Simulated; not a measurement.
# Be4Co3, a composed functional: a self-consistent calculation at fixed positions

Program: an electronic-structure code (development build), plane waves with its own PAW datasets. The cell is a crystal's, with a point defect. It was generated, and needn't be a real material.

## Input

Lengths are in Å, energies in eV and positions fractional. Keys for the starting density, mixing and convergence are left out.

```yaml
crystal:
  lattice:
    - [5.236813, 2.561067, -0.154116]
    - [-0.020142, 5.162418, 0.008845]
    - [-0.079269, 0.004423, 2.5939]
  atoms:
    - { symbol: Be, position: [0.998016, 0.012923, 0.012507] }
    - { symbol: Be, position: [0.99822, 0.50541, 0.082347] }
    - { symbol: Be, position: [0.493695, 0.270103, 0.094448] }
    - { symbol: Be, position: [0.521391, 0.800469, 0.000641] }
    - { symbol: Co, position: [0.209606, 0.125545, 0.506032] }
    - { symbol: Co, position: [0.264954, 0.641138, 0.611424] }
    - { symbol: Co, position: [0.720357, 0.894663, 0.588797] }
kpoints:
  mp_grid: { grid: [2, 3, 5], shift: [0, 0, 0] }
magnetization:
  spin_polarized: false
scf:
  occupations: { method: methfessel_paxton, width: 0.0127 }
hamiltonian:
  pseudopotentials: { kind: paw }
  xc:
    exchange: pbe
    correlation: pbe
    exx: { coeff: 0.358, omega: 0.147 }
basis:
  ecutwfc: 420
```

## Result

The hybrid ran on the mesh above. Its free energy and density were then corrected to a 4×4×7 mesh, by adding the change that a PBE run showed between the two meshes.

- Free energy: -15738.3434 eV per cell, -2248.3348 eV per atom (its zero depends on the PAW datasets)
- Valence electrons: 59
- k-points at the start of the run: 16
- Spin: not polarised

Electrons near each atom are the smooth valence density's integral over a sphere (radii in Å: Be 1.31, Co 1.39). The spheres may overlap, only waves up to 11 Å⁻¹ are summed, and the values aren't ionic charges.

| Atom | Electrons |
|---|---|
| Be 1 | 2.54 |
| Be 2 | 2.18 |
| Be 3 | 2.19 |
| Be 4 | 2.94 |
| Co 5 | 17.33 |
| Co 6 | 17.08 |
| Co 7 | 17.33 |

Long-wave Fourier components of the smooth valence density, as its integral over the cell times exp(-iG·r), in electrons:

| h k l | d, Å | Re | Im |
|---|---|---|---|
| 1 0 0 | 5.239 | -0.42 | -14.9 |
| 0 1 0 | 4.645 | 13.1 | 10.0 |
| 1 1 0 | 4.617 | -6.86 | 5.36 |
| 1 -1 0 | 2.903 | 7.60 | 13.6 |
| 2 1 0 | 2.883 | -12.0 | -18.3 |
| 2 0 0 | 2.620 | -31.2 | -7.99 |
| 0 0 1 | 2.590 | -29.2 | 13.8 |
| 1 2 0 | 2.581 | -32.7 | 0.79 |
| 1 0 -1 | 2.380 | -1.94 | 11.5 |
| 0 2 0 | 2.322 | 0.47 | -10.6 |
| 2 2 0 | 2.308 | 0.34 | 8.78 |
| 0 1 1 | 2.291 | -18.0 | -3.76 |
| 1 1 -1 | 2.283 | 12.4 | -2.68 |
| 1 0 1 | 2.268 | 1.40 | 7.83 |

This state isn't known to be the ground state.
